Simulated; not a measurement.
# Rh3Ge3Dy3, PBE: a self-consistent calculation at fixed positions

Program: an electronic-structure code (development build), plane waves with its own PAW datasets. The cell is a known structure type with other elements put in, then strained and with its atoms displaced. It was generated, and needn't be a real material.

## Input

Lengths are in Å, energies in eV and positions fractional. Keys for the starting density, mixing and convergence are left out.

```yaml
crystal:
  lattice:
    - [7.267754, -0.021989, -0.098556]
    - [-3.65292, 6.351315, 0.086111]
    - [-0.047619, 0.020549, 3.559875]
  atoms:
    - { symbol: Rh, position: [0.985421, 0.966312, 0.44792] }
    - { symbol: Rh, position: [0.325456, 0.656986, 0.069463] }
    - { symbol: Rh, position: [0.70428, 0.361509, 0.0175] }
    - { symbol: Ge, position: [0.212289, 0.97612, 0.934978] }
    - { symbol: Ge, position: [0.764429, 0.755678, 0.991523] }
    - { symbol: Ge, position: [0.975086, 0.240246, 0.92381] }
    - { symbol: Dy, position: [0.602773, 0.031071, 0.458713] }
    - { symbol: Dy, position: [0.357336, 0.391808, 0.487174] }
    - { symbol: Dy, position: [0.996724, 0.621061, 0.473804] }
kpoints:
  mp_grid: { grid: [3, 3, 5], shift: [0.5, 0.0, 0.0] }
magnetization:
  spin_polarized: false
scf:
  occupations: { method: fermi_dirac }
  lower_state_search: "off"
hamiltonian:
  pseudopotentials: { kind: paw }
  xc: pbe
basis:
  ecutwfc: 420
```

## Result

- Free energy: -63903.7640 eV per cell, -7100.4182 eV per atom (its zero depends on the PAW datasets)
- Energy extrapolated to zero smearing: -63902.6911 eV per cell
- Valence electrons: 153
- k-points at the start of the run: 23
- Spin: not polarised

Electrons near each atom are the smooth valence density's integral over a sphere (radii in Å: Rh 1.40, Ge 1.40, Dy 1.40). The spheres may overlap, only waves up to 11 Å⁻¹ are summed, and the values aren't ionic charges.

| Atom | Electrons |
|---|---|
| Rh 1 | 16.85 |
| Rh 2 | 16.34 |
| Rh 3 | 16.44 |
| Ge 4 | 13.24 |
| Ge 5 | 13.28 |
| Ge 6 | 13.09 |
| Dy 7 | 18.06 |
| Dy 8 | 18.07 |
| Dy 9 | 18.30 |

Long-wave Fourier components of the smooth valence density, as its integral over the cell times exp(-iG·r), in electrons:

| h k l | d, Å | Re | Im |
|---|---|---|---|
| 0 1 0 | 6.340 | 1.16 | 3.83 |
| 1 -1 0 | 6.320 | 0.57 | -2.92 |
| 1 0 0 | 6.288 | 13.1 | 1.92 |
| 1 -2 0 | 3.663 | -1.58 | -0.85 |
| 1 1 0 | 3.644 | 10.9 | 15.8 |
| 2 -1 0 | 3.633 | 15.5 | -21.9 |
| 0 0 1 | 3.559 | -0.48 | -7.89 |
| 0 2 0 | 3.170 | 9.11 | 2.50 |
| 2 -2 0 | 3.160 | 11.0 | 1.72 |
| 2 0 0 | 3.144 | -0.39 | 6.09 |
| 1 -1 -1 | 3.140 | -6.19 | -2.61 |
| 1 0 -1 | 3.121 | -2.43 | -0.25 |
| 0 1 1 | 3.119 | 1.32 | 5.06 |
| 0 1 -1 | 3.088 | -13.3 | -1.24 |

This state isn't known to be the ground state.
